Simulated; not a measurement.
# O8Li6V2, r2SCAN: a self-consistent calculation at fixed positions

Program: an electronic-structure code (development build), plane waves with its own PAW datasets. The cell matches entry 1528868 of the Crystallography Open Database, at 1.042 times its volume per atom.

## Input

Lengths are in Å, energies in eV and positions fractional. Keys for the starting density, mixing and convergence are left out.

```yaml
crystal:
  lattice:
    - [6.413139, 0.0, 0.0]
    - [0.0, 5.521105, 0.0]
    - [0.0, 0.0, 5.015122]
  atoms:
    - { symbol: O, position: [0.5, 0.1736, 0.8478] }
    - { symbol: O, position: [0.0, 0.8264, 0.3478] }
    - { symbol: O, position: [0.2239, 0.6804, 0.891] }
    - { symbol: O, position: [0.2761, 0.3196, 0.391] }
    - { symbol: O, position: [0.7761, 0.6804, 0.891] }
    - { symbol: O, position: [0.7239, 0.3196, 0.391] }
    - { symbol: Li, position: [0.5, 0.8326, 0.9848] }
    - { symbol: Li, position: [0.0, 0.1674, 0.4848] }
    - { symbol: V, position: [0.0, 0.82961, 0.0] }
    - { symbol: V, position: [0.5, 0.17039, 0.5] }
    - { symbol: O, position: [0.0, 0.1296, 0.8952] }
    - { symbol: O, position: [0.5, 0.8704, 0.3952] }
    - { symbol: Li, position: [0.247, 0.3315, 0.9872] }
    - { symbol: Li, position: [0.253, 0.6685, 0.4872] }
    - { symbol: Li, position: [0.753, 0.3315, 0.9872] }
    - { symbol: Li, position: [0.747, 0.6685, 0.4872] }
kpoints:
  mp_grid: { grid: [3, 3, 4], shift: [0.5, 0.0, 0.0] }
magnetization:
  spin_polarized: false
scf:
  occupations: { method: fermi_dirac }
  lower_state_search: "off"
hamiltonian:
  pseudopotentials: { kind: paw }
  xc: r2scan
basis:
  ecutwfc: 500
```

## Result

- Free energy: -11633.4614 eV per cell, -727.0913 eV per atom (its zero depends on the PAW datasets)
- Energy extrapolated to zero smearing: -11633.4614 eV per cell
- Valence electrons: 92
- k-points at the start of the run: 12
- Spin: not polarised

Electrons near each atom are the smooth valence density's integral over a sphere (radii in Å: O 0.95, Li 1.40, V 1.40). The spheres may overlap, only waves up to 11 Å⁻¹ are summed, and the values aren't ionic charges.

| Atom | Electrons |
|---|---|
| O 1 | 5.75 |
| O 2 | 5.75 |
| O 3 | 5.74 |
| O 4 | 5.74 |
| O 5 | 5.74 |
| O 6 | 5.74 |
| Li 7 | 3.28 |
| Li 8 | 3.28 |
| V 9 | 14.41 |
| V 10 | 14.41 |
| O 11 | 5.74 |
| O 12 | 5.74 |
| Li 13 | 3.42 |
| Li 14 | 3.42 |
| Li 15 | 3.42 |
| Li 16 | 3.42 |

Long-wave Fourier components of the smooth valence density, as its integral over the cell times exp(-iG·r), in electrons:

| h k l | d, Å | Re | Im |
|---|---|---|---|
| 0 1 0 | 5.521 | 11.5 | 0.00 |
| 1 1 0 | 4.184 | 0.00 | 18.1 |
| 1 -1 0 | 4.184 | 0.00 | -18.1 |
| 1 0 1 | 3.951 | 19.9 | -0.38 |
| 1 0 -1 | 3.951 | 19.9 | 0.38 |
| 0 1 1 | 3.712 | 0.51 | 15.8 |
| 0 1 -1 | 3.712 | -0.51 | 15.8 |
| 1 1 1 | 3.213 | 7.78 | -0.66 |
| 1 1 -1 | 3.213 | 7.78 | 0.66 |
| 1 -1 1 | 3.213 | 7.78 | -0.66 |
| 1 -1 -1 | 3.213 | 7.78 | 0.66 |
| 2 0 0 | 3.207 | 14.0 | 0.00 |
| 2 1 0 | 2.773 | 29.5 | 0.00 |
| 2 -1 0 | 2.773 | 29.5 | 0.00 |

This state isn't known to be the ground state.
